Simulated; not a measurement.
# Sc2Ga2Si2, HSE06: a self-consistent calculation at fixed positions

Program: an electronic-structure code (development build), plane waves with its own PAW datasets. The cell is a known structure type with other elements put in, then strained and with its atoms displaced. It was generated, and needn't be a real material.

## Input

Lengths are in Å, energies in eV and positions fractional. Keys for the starting density, mixing and convergence are left out.

```yaml
crystal:
  lattice:
    - [2.147378, 3.829473, 0.001897]
    - [-2.130303, 3.819615, -0.022111]
    - [0.038149, -0.018545, 6.790102]
  atoms:
    - { symbol: Sc, position: [0.977946, 0.996125, 0.01157] }
    - { symbol: Sc, position: [0.013811, 0.015242, 0.509427] }
    - { symbol: Ga, position: [0.29311, 0.328807, 0.310486] }
    - { symbol: Ga, position: [0.72509, 0.638001, 0.784508] }
    - { symbol: Si, position: [0.346667, 0.401318, 0.708883] }
    - { symbol: Si, position: [0.648446, 0.713088, 0.193627] }
kpoints:
  mp_grid: { grid: [3, 3, 2], shift: [0, 0, 0] }
magnetization:
  spin_polarized: false
scf:
  occupations: { method: fermi_dirac }
hamiltonian:
  pseudopotentials: { kind: paw }
  xc: hse06
basis:
  ecutwfc: 420
```

## Result

The hybrid ran on the mesh above. Its free energy and density were then corrected to a 5×5×3 mesh, by adding the change that a PBE run showed between the two meshes.

- Free energy: -13112.7761 eV per cell, -2185.4627 eV per atom (its zero depends on the PAW datasets)
- Valence electrons: 56
- k-points at the start of the run: 10
- Spin: not polarised

Electrons near each atom are the smooth valence density's integral over a sphere (radii in Å: Sc 1.40, Ga 1.40, Si 1.40). The spheres may overlap, only waves up to 11 Å⁻¹ are summed, and the values aren't ionic charges.

| Atom | Electrons |
|---|---|
| Sc 1 | 9.51 |
| Sc 2 | 9.54 |
| Ga 3 | 12.18 |
| Ga 4 | 12.21 |
| Si 5 | 3.39 |
| Si 6 | 3.35 |

Long-wave Fourier components of the smooth valence density, as its integral over the cell times exp(-iG·r), in electrons:

| h k l | d, Å | Re | Im |
|---|---|---|---|
| 0 0 1 | 6.790 | -1.58 | 0.54 |
| 1 1 0 | 3.825 | -0.41 | -0.34 |
| 1 0 0 | 3.741 | 8.39 | 0.59 |
| 0 1 0 | 3.726 | 1.56 | -0.99 |
| 0 0 2 | 3.395 | -4.53 | 7.19 |
| 1 1 -1 | 3.340 | -10.2 | -3.45 |
| 1 1 1 | 3.325 | 12.0 | -1.23 |
| 1 0 1 | 3.286 | -15.0 | 8.48 |
| 0 1 -1 | 3.284 | 13.4 | 8.84 |
| 1 0 -1 | 3.266 | 16.0 | 6.76 |
| 0 1 1 | 3.249 | -12.3 | 3.36 |
| 1 1 -2 | 2.546 | 21.1 | 8.81 |
| 1 1 2 | 2.532 | 18.5 | -6.24 |
| 0 1 -2 | 2.525 | 15.9 | 5.08 |

This state isn't known to be the ground state.
